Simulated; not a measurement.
# Li, a composed functional: a self-consistent calculation at fixed positions

Program: an electronic-structure code (development build), plane waves with its own PAW datasets. The system is an isolated atom, molecule or cluster in a periodic box.

## Input

Lengths are in Å, energies in eV and positions fractional. Keys for the starting density, mixing and convergence are left out.

```yaml
crystal:
  lattice:
    - [9.72795, 0.0, 0.0]
    - [0.0, 10.663767, 0.0]
    - [0.0, 0.0, 10.282948]
  atoms:
    - { symbol: Li, position: [0.65312, 0.115518, 0.853613] }
kpoints:
  mp_grid: { grid: [1, 1, 1], shift: [0.0, 0.0, 0.0] }
magnetization:
  spin_polarized: false
scf:
  occupations: { method: fermi_dirac }
  lower_state_search: "off"
hamiltonian:
  pseudopotentials: { kind: paw }
  xc:
    exchange: { pbe: { weight: 1.0, kappa: 0.826, mu: 0.1586 } }
    correlation: { pbe: { weight: 1.0, beta: 0.0878 } }
basis:
  ecutwfc: 420
```

## Result

- Free energy: -201.4101 eV per cell, -201.4101 eV per atom (its zero depends on the PAW datasets)
- Energy extrapolated to zero smearing: -201.3408 eV per cell
- Valence electrons: 3
- k-points at the start of the run: 1
- Spin: not polarised

Electrons near each atom are the smooth valence density's integral over a sphere (radii in Å: Li 1.40). The spheres may overlap, only waves up to 11 Å⁻¹ are summed, and the values aren't ionic charges.

| Atom | Electrons |
|---|---|
| Li 1 | 2.19 |

Long-wave Fourier components of the smooth valence density, as its integral over the cell times exp(-iG·r), in electrons:

| h k l | d, Å | Re | Im |
|---|---|---|---|
| 0 1 0 | 10.664 | 2.03 | -1.80 |
| 0 0 1 | 10.283 | 1.63 | 2.14 |
| 1 0 0 | 9.728 | -1.52 | 2.18 |
| 0 1 1 | 7.402 | 2.44 | 0.48 |
| 0 1 -1 | 7.402 | -0.19 | -2.48 |
| 1 1 0 | 7.187 | 0.29 | 2.45 |
| 1 -1 0 | 7.187 | -2.40 | 0.58 |
| 1 0 1 | 7.067 | -2.45 | 0.10 |
| 1 0 -1 | 7.067 | 0.75 | 2.34 |
| 1 1 1 | 5.891 | -1.66 | 1.60 |
| 1 1 -1 | 5.891 | 1.99 | 1.18 |
| 1 -1 1 | 5.891 | -1.79 | -1.46 |
| 1 -1 -1 | 5.891 | -0.93 | 2.11 |
| 0 2 0 | 5.332 | 0.27 | -2.22 |

This state isn't known to be the ground state.
